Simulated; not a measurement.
# MoCs2F6, r2SCAN +U with spin-orbit coupling: a self-consistent calculation at fixed positions

Program: an electronic-structure code (development build), plane waves with its own PAW datasets. The cell is a known structure type with other elements put in, at an estimated volume. It was generated, and needn't be a real material.

## Input

Lengths are in Å, energies in eV and positions fractional. Keys for the starting density, mixing and convergence are left out.

```yaml
crystal:
  lattice:
    - [0.0, 4.53937445, 4.53937445]
    - [4.53937445, 0.0, 4.53937445]
    - [4.53937445, 4.53937445, 0.0]
  atoms:
    - { symbol: Mo, position: [0.0, 0.0, 0.0] }
    - { symbol: Cs, position: [0.25, 0.25, 0.25] }
    - { symbol: Cs, position: [0.75, 0.75, 0.75] }
    - { symbol: F, position: [0.782817112, 0.217182888, 0.217182888] }
    - { symbol: F, position: [0.217182888, 0.782817112, 0.782817112] }
    - { symbol: F, position: [0.217182888, 0.782817112, 0.217182888] }
    - { symbol: F, position: [0.782817112, 0.217182888, 0.782817112] }
    - { symbol: F, position: [0.217182888, 0.217182888, 0.782817112] }
    - { symbol: F, position: [0.782817112, 0.782817112, 0.217182888] }
kpoints:
  mp_grid: { grid: [4, 4, 4], shift: [0.0, 0.0, 0.0] }
magnetization:
  noncollinear: true
  spin_orbit: true
scf:
  occupations: { method: fermi_dirac, width: 0.0371 }
hamiltonian:
  pseudopotentials: { kind: paw_fr }
  xc: r2scan
  hubbard:
    projectors: all-electron-ortho-atomic
    sites: [{ species: Mo, l: d, u_eff: 1.47 }]
basis:
  ecutwfc: 500
```

## Result

- Free energy: -21173.2698 eV per cell, -2352.5855 eV per atom (its zero depends on the PAW datasets)
- Energy extrapolated to zero smearing: -21173.2698 eV per cell
- Valence electrons: 74
- k-points at the start of the run: 36 (the crystal's symmetry wasn't imposed)
- Spin: spinor wavefunctions, with every site's spin moment under 0.01 μB

Electrons near each atom are the smooth valence density's integral over a sphere (radii in Å: Mo 1.40, Cs 1.40, F 0.96). The spheres may overlap, only waves up to 11 Å⁻¹ are summed, and the values aren't ionic charges.

| Atom | Electrons |
|---|---|
| Mo 1 | 13.06 |
| Cs 2 | 6.69 |
| Cs 3 | 6.69 |
| F 4 | 6.74 |
| F 5 | 6.74 |
| F 6 | 6.74 |
| F 7 | 6.74 |
| F 8 | 6.74 |
| F 9 | 6.74 |

Eigenvalues of the Hubbard occupation matrices (spin and orbital together):

- Mo 1 4d: 0.21 0.21 0.21 0.21 0.28 0.28 0.28 0.28 0.98 0.98

Long-wave Fourier components of the smooth valence density, as its integral over the cell times exp(-iG·r), in electrons:

| h k l | d, Å | Re | Im |
|---|---|---|---|
| 0 0 1 | 5.242 | 18.9 | 0.00 |
| 0 1 0 | 5.242 | 18.9 | 0.00 |
| 1 0 0 | 5.242 | 18.9 | 0.00 |
| 1 1 1 | 5.242 | 18.9 | 0.00 |
| 0 1 1 | 4.539 | 13.4 | 0.00 |
| 1 0 1 | 4.539 | 13.4 | 0.00 |
| 1 1 0 | 4.539 | 13.4 | 0.00 |
| 0 1 -1 | 3.210 | 5.33 | 0.00 |
| 1 0 -1 | 3.210 | 5.33 | 0.00 |
| 1 1 2 | 3.210 | 5.29 | 0.00 |
| 1 2 1 | 3.210 | 5.33 | 0.00 |
| 1 -1 0 | 3.210 | 5.29 | 0.00 |
| 2 1 1 | 3.210 | 5.33 | 0.00 |
| 0 1 2 | 2.737 | 5.02 | 0.00 |

A later search on this cell and these settings reached a state 139 meV per atom lower, so the state above isn't the ground state.
